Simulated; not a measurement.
# InO, PBE: a self-consistent calculation at fixed positions

Program: an electronic-structure code (development build), plane waves with its own PAW datasets. The cell is a known structure type with other elements put in, then strained and with its atoms displaced. It was generated, and needn't be a real material.

## Input

Lengths are in Å, energies in eV and positions fractional. Keys for the starting density, mixing and convergence are left out.

```yaml
crystal:
  lattice:
    - [0.053127, 2.531351, 2.440186]
    - [2.62503, 0.040452, 2.452862]
    - [2.706089, 2.625085, -0.040607]
  atoms:
    - { symbol: In, position: [0.046156, 0.939803, 0.044972] }
    - { symbol: O, position: [0.534974, 0.490876, 0.497291] }
kpoints:
  mp_grid: { grid: [6, 6, 6], shift: [0.0, 0.5, 0.5] }
magnetization:
  spin_polarized: false
scf:
  occupations: { method: fermi_dirac }
  lower_state_search: "off"
hamiltonian:
  pseudopotentials: { kind: paw }
  xc: pbe
basis:
  ecutwfc: 420
```

## Result

- Free energy: -6164.3994 eV per cell, -3082.1997 eV per atom (its zero depends on the PAW datasets)
- Energy extrapolated to zero smearing: -6164.3801 eV per cell
- Valence electrons: 19
- k-points at the start of the run: 108
- Spin: not polarised

Electrons near each atom are the smooth valence density's integral over a sphere (radii in Å: In 1.40, O 0.95). The spheres may overlap, only waves up to 11 Å⁻¹ are summed, and the values aren't ionic charges.

| Atom | Electrons |
|---|---|
| In 1 | 11.23 |
| O 2 | 5.48 |

Long-wave Fourier components of the smooth valence density, as its integral over the cell times exp(-iG·r), in electrons:

| h k l | d, Å | Re | Im |
|---|---|---|---|
| 0 0 1 | 3.027 | 2.78 | -2.17 |
| 1 1 1 | 2.962 | 2.91 | -0.79 |
| 0 1 0 | 2.907 | 2.45 | 2.44 |
| 1 0 0 | 2.886 | 2.72 | -1.13 |
| 0 1 1 | 2.636 | 10.7 | 0.94 |
| 1 0 1 | 2.555 | 9.31 | -4.29 |
| 1 1 0 | 2.466 | 9.98 | -0.08 |
| 1 1 2 | 1.884 | 6.56 | -2.36 |
| 1 0 -1 | 1.810 | 6.56 | -0.62 |
| 0 1 -1 | 1.793 | 5.67 | 2.58 |
| 1 2 1 | 1.792 | 6.43 | 0.52 |
| 1 -1 0 | 1.789 | 5.52 | -3.17 |
| 2 1 1 | 1.756 | 5.68 | -2.67 |
| 0 1 2 | 1.606 | 1.27 | -0.81 |

This state isn't known to be the ground state.
